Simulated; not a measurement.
# CsO2Co3, PBE +U with spin-orbit coupling: a self-consistent calculation at fixed positions

Program: an electronic-structure code (development build), plane waves with its own PAW datasets. The cell is a known structure type with other elements put in, then strained and with its atoms displaced. It was generated, and needn't be a real material.

## Input

Lengths are in Å, energies in eV and positions fractional. Keys for the starting density, mixing and convergence are left out.

```yaml
crystal:
  lattice:
    - [2.641226, 4.566717, 0.000507]
    - [-2.643638, 4.56811, -0.006137]
    - [0.006887, -0.003369, 5.484279]
  atoms:
    - { symbol: Cs, position: [0.998045, 0.998346, 0.497537] }
    - { symbol: O, position: [0.333079, 0.329878, 0.189321] }
    - { symbol: O, position: [0.663036, 0.668258, 0.803573] }
    - { symbol: Co, position: [0.491105, 0.004807, 0.000135], spin: 3, spin_axis: [0.41481, 0.82342, 0.38718] }
    - { symbol: Co, position: [0.50443, 0.497795, 0.999636], spin: 3, spin_axis: [0.41481, 0.82342, 0.38718] }
    - { symbol: Co, position: [0.994247, 0.496795, 0.995752], spin: 3, spin_axis: [0.41481, 0.82342, 0.38718] }
kpoints:
  mp_grid: { grid: [4, 4, 4], shift: [0.5, 0.0, 0.0] }
magnetization:
  noncollinear: true
  spin_orbit: true
scf:
  occupations: { method: fermi_dirac, width: 0.0588 }
hamiltonian:
  pseudopotentials: { kind: paw_fr }
  xc: pbe
  hubbard:
    projectors: all-electron-ortho-atomic
    sites: [{ species: Co, l: d, u_eff: 4.82 }]
basis:
  ecutwfc: 420
```

## Result

- Free energy: -22182.0755 eV per cell, -3697.0126 eV per atom (its zero depends on the PAW datasets)
- Energy extrapolated to zero smearing: -22182.0755 eV per cell
- Valence electrons: 72
- k-points at the start of the run: 64
- Spin: spinor wavefunctions
- Total spin moment of the cell: about (-1.3, -0.7, 1.3) μB

Electrons near each atom are the smooth valence density's integral over a sphere (radii in Å: Cs 1.40, O 0.95, Co 1.39). The spheres may overlap, only waves up to 11 Å⁻¹ are summed, and the values aren't ionic charges. The spin moments are the program's own, under a smooth weight round each atom that overlaps its neighbours', so an atom can show some of a neighbour's spin and they needn't add up to the total.

| Atom | Electrons | Spin moment (x, y, z), μB |
|---|---|---|
| Cs 1 | 6.72 | 0.00, 0.00, 0.00 |
| O 2 | 5.72 | -0.06, -0.04, 0.07 |
| O 3 | 5.71 | -0.11, -0.06, 0.11 |
| Co 4 | 17.02 | 1.37, 0.60, -1.09 |
| Co 5 | 16.95 | -1.20, -0.73, 1.22 |
| Co 6 | 16.93 | -1.40, -0.55, 1.10 |

Eigenvalues of the Hubbard occupation matrices (spin and orbital together):

- Co 4 3d: 0.05 0.07 0.72 0.86 0.98 0.98 0.99 0.99 0.99 0.99
- Co 5 3d: 0.04 0.06 0.76 0.86 0.97 0.98 0.98 0.99 1.00 1.00
- Co 6 3d: 0.04 0.06 0.75 0.86 0.97 0.98 0.99 0.99 0.99 1.00

Long-wave Fourier components of the smooth valence density, as its integral over the cell times exp(-iG·r), in electrons:

| h k l | d, Å | Re | Im |
|---|---|---|---|
| 0 0 1 | 5.484 | 43.6 | 0.42 |
| 0 1 0 | 4.575 | -14.5 | -0.92 |
| 1 0 0 | 4.573 | -14.7 | 0.12 |
| 1 1 0 | 4.567 | -14.6 | -1.39 |
| 0 1 -1 | 3.518 | -11.1 | -0.55 |
| 1 0 1 | 3.515 | -26.8 | 0.02 |
| 1 1 -1 | 3.512 | -26.8 | -0.97 |
| 1 0 -1 | 3.510 | -11.2 | -0.28 |
| 0 1 1 | 3.509 | -26.8 | -1.65 |
| 1 1 1 | 3.507 | -11.2 | -1.51 |
| 0 0 2 | 2.742 | 32.0 | 0.47 |
| 1 -1 0 | 2.642 | -1.39 | -1.63 |
| 1 2 0 | 2.639 | -1.50 | 1.22 |
| 2 1 0 | 2.638 | -1.46 | 0.68 |

This state isn't known to be the ground state.
